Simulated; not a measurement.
# Ir6Pr2B4, PBE: a self-consistent calculation at fixed positions

Program: an electronic-structure code (development build), plane waves with its own PAW datasets. The cell is strained, with displaced atoms. It was generated, and needn't be a real material.

## Input

Lengths are in Å, energies in eV and positions fractional. Keys for the starting density, mixing and convergence are left out.

```yaml
crystal:
  lattice:
    - [2.765807, 4.853974, -0.013956]
    - [-2.813407, 4.881456, 0.02709]
    - [-0.046228, 0.00854, 6.349704]
  atoms:
    - { symbol: Ir, position: [0.475729, 0.511582, 0.253861] }
    - { symbol: Ir, position: [0.474091, 0.522173, 0.747016] }
    - { symbol: Ir, position: [0.508647, 0.998994, 0.259048] }
    - { symbol: Ir, position: [0.497428, 0.004078, 0.743625] }
    - { symbol: Ir, position: [0.973602, 0.508285, 0.234311] }
    - { symbol: Ir, position: [0.988067, 0.540629, 0.743228] }
    - { symbol: Pr, position: [0.036443, 0.978085, 0.996442] }
    - { symbol: Pr, position: [0.02312, 0.006202, 0.510058] }
    - { symbol: B, position: [0.358174, 0.335308, 0.993631] }
    - { symbol: B, position: [0.33651, 0.322313, 0.501662] }
    - { symbol: B, position: [0.667593, 0.663847, 0.031858] }
    - { symbol: B, position: [0.693597, 0.617253, 0.529417] }
kpoints:
  mp_grid: { grid: [4, 4, 3], shift: [0.5, 0.5, 0.5] }
magnetization:
  spin_polarized: false
scf:
  occupations: { method: fermi_dirac }
  lower_state_search: "off"
hamiltonian:
  pseudopotentials: { kind: paw }
  xc: pbe
basis:
  ecutwfc: 420
```

## Result

- Free energy: -86110.1193 eV per cell, -7175.8433 eV per atom (its zero depends on the PAW datasets)
- Energy extrapolated to zero smearing: -86109.7081 eV per cell
- Valence electrons: 140
- k-points at the start of the run: 24
- Spin: not polarised

Electrons near each atom are the smooth valence density's integral over a sphere (radii in Å: Ir 1.40, Pr 1.40, B 1.15). The spheres may overlap, only waves up to 11 Å⁻¹ are summed, and the values aren't ionic charges.

| Atom | Electrons |
|---|---|
| Ir 1 | 16.20 |
| Ir 2 | 16.29 |
| Ir 3 | 16.12 |
| Ir 4 | 16.15 |
| Ir 5 | 16.25 |
| Ir 6 | 16.26 |
| Pr 7 | 10.51 |
| Pr 8 | 10.51 |
| B 9 | 2.94 |
| B 10 | 3.01 |
| B 11 | 3.20 |
| B 12 | 3.18 |

Long-wave Fourier components of the smooth valence density, as the integral over the cell of the density times exp(-iG·r), in electrons:

| h k l | d, Å | Re | Im |
|---|---|---|---|
| 0 0 1 | 6.349 | -1.25 | 1.05 |
| 1 1 0 | 4.867 | -12.9 | 0.54 |
| 0 1 0 | 4.861 | -13.4 | 7.24 |
| 1 0 0 | 4.820 | -13.7 | -3.50 |
| 0 1 1 | 3.886 | -3.86 | 2.63 |
| 1 1 1 | 3.868 | -2.17 | 1.44 |
| 1 0 -1 | 3.860 | -0.50 | -1.24 |
| 1 1 -1 | 3.858 | 2.65 | -0.09 |
| 0 1 -1 | 3.834 | 1.56 | 0.64 |
| 1 0 1 | 3.818 | 4.03 | 0.45 |
| 0 0 2 | 3.175 | -44.8 | -4.15 |
| 1 2 0 | 2.817 | -5.13 | -1.91 |
| 2 1 0 | 2.793 | -3.93 | -9.99 |
| 1 -1 0 | 2.789 | -4.48 | -3.41 |

This state isn't known to be the ground state. Spin polarisation was switched off, and a magnetic state may lie much lower.
